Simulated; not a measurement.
# HgF, a composed functional: a self-consistent calculation at fixed positions

Program: an electronic-structure code (development build), plane waves with its own PAW datasets. The system is an isolated atom, molecule or cluster in a periodic box.

## Input

Lengths are in Å, energies in eV and positions fractional. Keys for the starting density, mixing and convergence are left out.

```yaml
crystal:
  lattice:
    - [8.8186, 0.0, 0.0]
    - [0.0, 8.8186, 0.0]
    - [0.0, 0.0, 8.8186]
  atoms:
    - { symbol: Hg, position: [0.5, 0.5, 0.398052008], spin: 2.0 }
    - { symbol: F, position: [0.5, 0.5, 0.601947992], spin: 2.0 }
kpoints:
  mp_grid: { grid: [1, 1, 1], shift: [0, 0, 0] }
magnetization:
  spin_polarized: true
scf:
  occupations: { method: gaussian, width: 0.0101 }
hamiltonian:
  pseudopotentials: { kind: paw }
  xc:
    exchange: pbe
    correlation: pbe
    exx: { coeff: 0.124, omega: 0.281 }
basis:
  ecutwfc: 420
total_charge: 1
```

## Result

- Free energy: -14613.6428 eV per cell, -7306.8214 eV per atom (its zero depends on the PAW datasets)
- Valence electrons: 26
- k-points at the start of the run: 1
- Spin: collinear, with every site's spin moment under 0.01 μB

Electrons near each atom are the smooth valence density's integral over a sphere (radii in Å: Hg 1.40, F 0.96). The spheres may overlap, only waves up to 11 Å⁻¹ are summed, and the values aren't ionic charges.

| Atom | Electrons |
|---|---|
| Hg 1 | 18.54 |
| F 2 | 6.69 |

Long-wave Fourier components of the smooth valence density, as its integral over the cell times exp(-iG·r), in electrons:

| h k l | d, Å | Re | Im |
|---|---|---|---|
| 0 0 1 | 8.819 | -20.0 | -6.46 |
| 0 1 0 | 8.819 | -24.8 | 0.00 |
| 1 0 0 | 8.819 | -24.8 | 0.00 |
| 0 1 1 | 6.236 | 19.1 | 6.09 |
| 0 1 -1 | 6.236 | 19.1 | -6.09 |
| 1 0 1 | 6.236 | 19.1 | 6.09 |
| 1 0 -1 | 6.236 | 19.1 | -6.09 |
| 1 1 0 | 6.236 | 23.7 | 0.00 |
| 1 -1 0 | 6.236 | 23.7 | 0.00 |
| 1 1 1 | 5.091 | -18.3 | -5.76 |
| 1 1 -1 | 5.091 | -18.3 | 5.76 |
| 1 -1 1 | 5.091 | -18.3 | -5.76 |
| 1 -1 -1 | 5.091 | -18.3 | 5.76 |
| 0 0 2 | 4.409 | 6.39 | 8.83 |

This state isn't known to be the ground state.
